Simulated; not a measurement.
# Mo2V2Sr4O12, PBE +U: a self-consistent calculation at fixed positions

Program: an electronic-structure code (development build), plane waves with its own PAW datasets. The cell is a known structure type with other elements put in, at an estimated volume. It was generated, and needn't be a real material.

## Input

Lengths are in Å, energies in eV and positions fractional. Keys for the starting density, mixing and convergence are left out.

```yaml
crystal:
  lattice:
    - [3.95369424, 3.95369424, 7.90738848]
    - [-3.95369424, 3.95369424, 0.0]
    - [3.95369424, 3.95369424, 0.0]
  atoms:
    - { symbol: Mo, position: [0.0, 0.0, 0.0] }
    - { symbol: Mo, position: [0.5, 0.5, 0.0] }
    - { symbol: V, position: [0.0, 0.5, 0.5] }
    - { symbol: V, position: [0.5, 0.0, 0.5] }
    - { symbol: Sr, position: [0.25, 0.0, 0.25] }
    - { symbol: Sr, position: [0.75, 0.5, 0.25] }
    - { symbol: Sr, position: [0.25, 0.5, 0.75] }
    - { symbol: Sr, position: [0.75, 0.0, 0.75] }
    - { symbol: O, position: [0.0, 0.75, 0.25] }
    - { symbol: O, position: [0.5, 0.25, 0.25] }
    - { symbol: O, position: [0.0, 0.25, 0.25] }
    - { symbol: O, position: [0.5, 0.75, 0.25] }
    - { symbol: O, position: [0.0, 0.25, 0.75] }
    - { symbol: O, position: [0.5, 0.75, 0.75] }
    - { symbol: O, position: [0.0, 0.75, 0.75] }
    - { symbol: O, position: [0.5, 0.25, 0.75] }
    - { symbol: O, position: [0.25, 0.0, 0.75] }
    - { symbol: O, position: [0.75, 0.5, 0.75] }
    - { symbol: O, position: [0.25, 0.5, 0.25] }
    - { symbol: O, position: [0.75, 0.0, 0.25] }
kpoints:
  mp_grid: { grid: [3, 3, 4], shift: [0.0, 0.0, 0.0] }
magnetization:
  spin_polarized: true
scf:
  occupations: { method: fermi_dirac, width: 0.07 }
hamiltonian:
  pseudopotentials: { kind: paw }
  xc: pbe
  hubbard:
    projectors: all-electron-ortho-atomic
    sites:
      - { species: Mo, l: d, u: 2.09, j: 0.4 }
      - { species: V, l: d, u: 4.64, j: 0.64 }
basis:
  ecutwfc: 420
```

## Result

- Free energy: -36734.9390 eV per cell, -1836.7470 eV per atom (its zero depends on the PAW datasets)
- Energy extrapolated to zero smearing: -36734.9193 eV per cell
- Valence electrons: 166
- k-points at the start of the run: 19 (the crystal's symmetry wasn't imposed)
- Spin: collinear
- Total spin moment of the cell: about 0.0 μB

Electrons near each atom are the smooth valence density's integral over a sphere (radii in Å: Mo 1.40, V 1.40, Sr 1.40, O 0.95). The spheres may overlap, only waves up to 11 Å⁻¹ are summed, and the values aren't ionic charges. The spin moments are the program's own, from other spheres that don't overlap.

| Atom | Electrons | Spin moment, μB |
|---|---|---|
| Mo 1 | 13.37 | 0.39 |
| Mo 2 | 13.37 | -0.39 |
| V 3 | 13.00 | -1.44 |
| V 4 | 13.00 | 1.44 |
| Sr 5 | 8.03 | 0.00 |
| Sr 6 | 8.03 | 0.00 |
| Sr 7 | 8.03 | 0.00 |
| Sr 8 | 8.03 | 0.00 |
| O 9 | 5.75 | 0.00 |
| O 10 | 5.75 | 0.00 |
| O 11 | 5.75 | 0.00 |
| O 12 | 5.75 | 0.00 |
| O 13 | 5.75 | 0.00 |
| O 14 | 5.75 | 0.00 |
| O 15 | 5.75 | 0.00 |
| O 16 | 5.75 | 0.00 |
| O 17 | 5.74 | -0.01 |
| O 18 | 5.74 | 0.01 |
| O 19 | 5.74 | 0.01 |
| O 20 | 5.74 | -0.01 |

Long-wave Fourier components of the smooth valence density, as its integral over the cell times exp(-iG·r), in electrons:

| h k l | d, Å | Re | Im |
|---|---|---|---|
| 1 1 0 | 4.565 | 0.03 | 0.00 |
| 1 -1 0 | 4.565 | 0.03 | 0.00 |
| 0 0 1 | 4.565 | -0.02 | 0.00 |
| 1 1 1 | 3.954 | 34.5 | 0.00 |
| 2 0 0 | 3.954 | 34.5 | 0.00 |
| 1 -1 1 | 3.954 | 34.5 | 0.00 |
| 0 2 0 | 2.796 | 29.3 | 0.00 |
| 1 -1 -1 | 2.796 | 29.3 | 0.00 |
| 3 1 1 | 2.796 | 29.3 | 0.00 |
| 3 -1 1 | 2.796 | 29.3 | 0.00 |
| 1 1 -1 | 2.796 | 29.3 | 0.00 |
| 2 0 2 | 2.796 | 29.2 | 0.00 |
| 0 2 1 | 2.384 | -2.09 | 0.00 |
| 2 2 1 | 2.384 | -2.09 | 0.00 |

This state isn't known to be the ground state.
